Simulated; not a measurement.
# Zn4As6Br2, r2SCAN: a self-consistent calculation at fixed positions

Program: an electronic-structure code (development build), plane waves with its own PAW datasets. The cell is a known structure type with other elements put in, at an estimated volume. It was generated, and needn't be a real material.

## Input

Lengths are in Å, energies in eV and positions fractional. Keys for the starting density, mixing and convergence are left out.

```yaml
crystal:
  lattice:
    - [3.983437, 4.522831, 0.0]
    - [3.983437, -4.522831, 0.0]
    - [1.504745, 0.0, -7.530523]
  atoms:
    - { symbol: Zn, position: [0.153, 0.847, 0.0] }
    - { symbol: Zn, position: [0.847, 0.153, 0.5] }
    - { symbol: Zn, position: [0.644, 0.36, 0.914] }
    - { symbol: Zn, position: [0.36, 0.644, 0.414] }
    - { symbol: As, position: [0.168, 0.074, 0.683] }
    - { symbol: As, position: [0.074, 0.168, 0.183] }
    - { symbol: As, position: [0.032, 0.452, 0.961] }
    - { symbol: As, position: [0.452, 0.032, 0.461] }
    - { symbol: As, position: [0.417, 0.323, 0.243] }
    - { symbol: As, position: [0.323, 0.417, 0.743] }
    - { symbol: Br, position: [0.623, 0.883, 0.96] }
    - { symbol: Br, position: [0.883, 0.623, 0.46] }
kpoints:
  mp_grid: { grid: [3, 3, 3], shift: [0.0, 0.0, 0.5] }
magnetization:
  spin_polarized: false
scf:
  occupations: { method: fermi_dirac }
  lower_state_search: "off"
hamiltonian:
  pseudopotentials: { kind: paw }
  xc: r2scan
basis:
  ecutwfc: 500
```

## Result

- Free energy: -48079.6071 eV per cell, -4006.6339 eV per atom (its zero depends on the PAW datasets)
- Energy extrapolated to zero smearing: -48079.6071 eV per cell
- Valence electrons: 152
- k-points at the start of the run: 10
- Spin: not polarised

Electrons near each atom are the smooth valence density's integral over a sphere (radii in Å: Zn 1.40, As 1.40, Br 1.40). The spheres may overlap, only waves up to 11 Å⁻¹ are summed, and the values aren't ionic charges.

| Atom | Electrons |
|---|---|
| Zn 1 | 11.10 |
| Zn 2 | 11.10 |
| Zn 3 | 11.13 |
| Zn 4 | 11.13 |
| As 5 | 14.33 |
| As 6 | 14.33 |
| As 7 | 14.37 |
| As 8 | 14.37 |
| As 9 | 14.34 |
| As 10 | 14.34 |
| Br 11 | 6.07 |
| Br 12 | 6.07 |

Long-wave Fourier components of the smooth valence density, as its integral over the cell times exp(-iG·r), in electrons:

| h k l | d, Å | Re | Im |
|---|---|---|---|
| 0 1 0 | 5.912 | 0.32 | -34.7 |
| 1 0 0 | 5.912 | 0.32 | -34.7 |
| 0 1 1 | 5.027 | -20.1 | -5.56 |
| 1 0 1 | 5.027 | 20.1 | 5.56 |
| 1 -1 0 | 4.523 | 7.68 | 0.00 |
| 0 1 -1 | 4.348 | -16.8 | 4.22 |
| 1 0 -1 | 4.348 | 16.8 | -4.22 |
| 1 1 0 | 3.906 | 6.18 | -2.47 |
| 1 -1 1 | 3.877 | 3.66 | -10.2 |
| 1 -1 -1 | 3.877 | -3.66 | -10.2 |
| 0 0 2 | 3.765 | 16.7 | 12.1 |
| 0 1 2 | 3.414 | -2.49 | 4.42 |
| 1 0 2 | 3.414 | -2.49 | 4.42 |
| 1 1 2 | 3.023 | -9.46 | -6.43 |

This state isn't known to be the ground state.
